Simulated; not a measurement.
# SnPb2S4, r2SCAN: a self-consistent calculation at fixed positions

Program: an electronic-structure code (development build), plane waves with its own PAW datasets. The cell is a known structure type with other elements put in, then strained and with its atoms displaced. It was generated, and needn't be a real material.

## Input

Lengths are in Å, energies in eV and positions fractional. Keys for the starting density, mixing and convergence are left out.

```yaml
crystal:
  lattice:
    - [-0.205934, 6.100732, -0.04905]
    - [5.719891, -0.205934, -0.024936]
    - [2.780037, 2.992755, -5.640227]
  atoms:
    - { symbol: Sn, position: [0.962154, 0.065555, 0.040413] }
    - { symbol: Pb, position: [0.025827, 0.542266, 0.935864] }
    - { symbol: Pb, position: [0.554326, 0.023541, 0.003828] }
    - { symbol: S, position: [0.323636, 0.327824, 0.806092] }
    - { symbol: S, position: [0.618158, 0.156862, 0.284624] }
    - { symbol: S, position: [0.94341, 0.88461, 0.732394] }
    - { symbol: S, position: [0.137092, 0.616612, 0.230932] }
kpoints:
  mp_grid: { grid: [4, 4, 3], shift: [0.5, 0.0, 0.0] }
magnetization:
  spin_polarized: false
scf:
  occupations: { method: methfessel_paxton, width: 0.0353 }
  lower_state_search: "off"
hamiltonian:
  pseudopotentials: { kind: paw }
  xc: r2scan
basis:
  ecutwfc: 500
```

## Result

- Free energy: -33497.0987 eV per cell, -4785.2998 eV per atom (its zero depends on the PAW datasets)
- Energy extrapolated to zero smearing: -33497.0986 eV per cell
- Valence electrons: 66
- k-points at the start of the run: 24
- Spin: not polarised

Electrons near each atom are the smooth valence density's integral over a sphere (radii in Å: Sn 1.40, Pb 1.40, S 1.32). The spheres may overlap, only waves up to 11 Å⁻¹ are summed, and the values aren't ionic charges.

| Atom | Electrons |
|---|---|
| Sn 1 | 12.91 |
| Pb 2 | 12.59 |
| Pb 3 | 12.18 |
| S 4 | 5.75 |
| S 5 | 5.45 |
| S 6 | 5.54 |
| S 7 | 5.20 |

Long-wave Fourier components of the smooth valence density, as its integral over the cell times exp(-iG·r), in electrons:

| h k l | d, Å | Re | Im |
|---|---|---|---|
| 0 0 1 | 5.603 | 33.4 | 1.04 |
| 1 0 1 | 5.388 | 13.5 | 6.49 |
| 1 0 0 | 5.313 | 13.4 | 1.73 |
| 0 1 1 | 5.106 | 6.75 | -8.37 |
| 0 1 0 | 5.068 | 10.9 | -4.92 |
| 1 -1 0 | 4.318 | -11.5 | 5.33 |
| 1 1 1 | 4.027 | -8.46 | 0.15 |
| 1 -1 1 | 3.428 | -5.51 | 14.0 |
| 1 -1 -1 | 3.412 | -10.4 | -0.79 |
| 1 1 2 | 3.297 | -9.86 | -15.9 |
| 1 1 0 | 3.243 | -5.79 | 16.8 |
| 1 0 2 | 3.208 | 6.22 | 4.07 |
| 1 0 -1 | 3.160 | 5.31 | -1.17 |
| 0 1 2 | 3.139 | 9.12 | -12.1 |

This state isn't known to be the ground state.
